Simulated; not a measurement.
# Ru2Te2, PBE: a self-consistent calculation at fixed positions

Program: an electronic-structure code (development build), plane waves with its own PAW datasets. The cell is a known structure type with other elements put in, at an estimated volume. It was generated, and needn't be a real material.

## Input

Lengths are in Å, energies in eV and positions fractional. Keys for the starting density, mixing and convergence are left out.

```yaml
crystal:
  lattice:
    - [3.00024507, 3.00024507, 6.00049015]
    - [6.00049015, 3.00024507, 3.00024507]
    - [3.00024507, 6.00049015, 3.00024507]
  atoms:
    - { symbol: Ru, position: [0.0, 0.0, 0.0], spin: 2, spin_axis: [-0.93804, -0.25397, 0.23574] }
    - { symbol: Ru, position: [0.5, 0.5, 0.5], spin: 2, spin_axis: [0.41987, -0.38471, -0.82202] }
    - { symbol: Te, position: [0.125, 0.125, 0.125] }
    - { symbol: Te, position: [0.625, 0.625, 0.625] }
kpoints:
  mp_grid: { grid: [5, 5, 5], shift: [0.0, 0.0, 0.0] }
magnetization:
  noncollinear: true
  spin_orbit: false
scf:
  occupations: { method: fermi_dirac, width: 0.0169 }
hamiltonian:
  pseudopotentials: { kind: paw }
  xc: pbe
basis:
  ecutwfc: 420
```

## Result

- Free energy: -25715.7958 eV per cell, -6428.9490 eV per atom (its zero depends on the PAW datasets)
- Energy extrapolated to zero smearing: -25715.7936 eV per cell
- Valence electrons: 64
- k-points at the start of the run: 19
- Spin: spinor wavefunctions, with every site's spin moment under 0.01 μB

Electrons near each atom are the smooth valence density's integral over a sphere (radii in Å: Ru 1.40, Te 1.40). The spheres may overlap, only waves up to 11 Å⁻¹ are summed, and the values aren't ionic charges.

| Atom | Electrons |
|---|---|
| Ru 1 | 15.12 |
| Ru 2 | 15.12 |
| Te 3 | 14.23 |
| Te 4 | 14.23 |

Long-wave Fourier components of the smooth valence density, as its integral over the cell times exp(-iG·r), in electrons:

| h k l | d, Å | Re | Im |
|---|---|---|---|
| 0 1 1 | 3.464 | 21.7 | -20.9 |
| 1 0 1 | 3.464 | 21.7 | -20.9 |
| 1 1 0 | 3.464 | 21.7 | -20.9 |
| 2 2 2 | 3.464 | 21.7 | 20.9 |
| 2 1 1 | 3.000 | 0.66 | 0.00 |
| 1 1 2 | 3.000 | 0.66 | 0.00 |
| 1 2 1 | 3.000 | 0.66 | 0.00 |
| 1 0 -1 | 2.122 | 25.7 | 0.00 |
| 0 1 -1 | 2.122 | 25.7 | 0.00 |
| 1 -1 0 | 2.122 | 25.7 | 0.00 |
| 2 3 3 | 2.122 | 25.7 | 0.00 |
| 3 2 3 | 2.122 | 25.7 | 0.00 |
| 3 3 2 | 2.122 | 25.7 | 0.00 |
| 0 0 2 | 1.809 | 9.62 | -10.3 |

This state isn't known to be the ground state.
